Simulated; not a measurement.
# ThCl6Cs2, PBE: a self-consistent calculation at fixed positions

Program: an electronic-structure code (development build), plane waves with its own PAW datasets. The cell is strained, with displaced atoms. It was generated, and needn't be a real material.

## Input

Lengths are in Å, energies in eV and positions fractional. Keys for the starting density, mixing and convergence are left out.

```yaml
crystal:
  lattice:
    - [7.755513, -0.12063, 0.300477]
    - [-3.982225, 6.731376, -0.007028]
    - [0.238282, 0.131136, 5.979453]
  atoms:
    - { symbol: Th, position: [0.995973, 0.978329, 0.049201] }
    - { symbol: Cl, position: [0.1844, 0.822549, 0.237104] }
    - { symbol: Cl, position: [0.20323, 0.338678, 0.186995] }
    - { symbol: Cl, position: [0.631136, 0.803142, 0.291802] }
    - { symbol: Cl, position: [0.859504, 0.223219, 0.761555] }
    - { symbol: Cl, position: [0.339045, 0.184158, 0.717624] }
    - { symbol: Cl, position: [0.795375, 0.576832, 0.744105] }
    - { symbol: Cs, position: [0.314082, 0.638465, 0.765287] }
    - { symbol: Cs, position: [0.680181, 0.360781, 0.235519] }
kpoints:
  mp_grid: { grid: [3, 3, 3], shift: [0.5, 0.5, 0.5] }
magnetization:
  spin_polarized: false
scf:
  occupations: { method: methfessel_paxton, width: 0.0455 }
  lower_state_search: "off"
hamiltonian:
  pseudopotentials: { kind: paw }
  xc: pbe
basis:
  ecutwfc: 420
```

## Result

- Free energy: -31069.7800 eV per cell, -3452.1978 eV per atom (its zero depends on the PAW datasets)
- Energy extrapolated to zero smearing: -31069.7800 eV per cell
- Valence electrons: 72
- k-points at the start of the run: 14
- Spin: not polarised

Electrons near each atom are the smooth valence density's integral over a sphere (radii in Å: Th 1.40, Cl 1.28, Cs 1.40). The spheres may overlap, only waves up to 11 Å⁻¹ are summed, and the values aren't ionic charges.

| Atom | Electrons |
|---|---|
| Th 1 | 8.42 |
| Cl 2 | 6.23 |
| Cl 3 | 6.27 |
| Cl 4 | 6.22 |
| Cl 5 | 6.17 |
| Cl 6 | 6.19 |
| Cl 7 | 6.18 |
| Cs 8 | 6.70 |
| Cs 9 | 6.70 |

Long-wave Fourier components of the smooth valence density, as its integral over the cell times exp(-iG·r), in electrons:

| h k l | d, Å | Re | Im |
|---|---|---|---|
| 1 -1 0 | 6.790 | 6.54 | -2.29 |
| 0 1 0 | 6.663 | -0.51 | -1.69 |
| 1 0 0 | 6.593 | 5.78 | -1.34 |
| 0 0 1 | 5.961 | 9.48 | -1.69 |
| 1 0 1 | 4.635 | 7.95 | -2.09 |
| 1 -1 1 | 4.587 | 5.28 | -3.31 |
| 0 1 1 | 4.546 | 9.25 | -6.50 |
| 1 -1 -1 | 4.379 | 5.37 | 4.47 |
| 0 1 -1 | 4.346 | -1.02 | 3.79 |
| 1 0 -1 | 4.236 | 8.79 | -2.33 |
| 1 -2 0 | 3.910 | 7.28 | 2.03 |
| 2 -1 0 | 3.867 | 5.08 | -2.71 |
| 1 1 0 | 3.797 | 5.90 | -4.88 |
| 2 -2 0 | 3.395 | -9.54 | 0.83 |

This state isn't known to be the ground state.
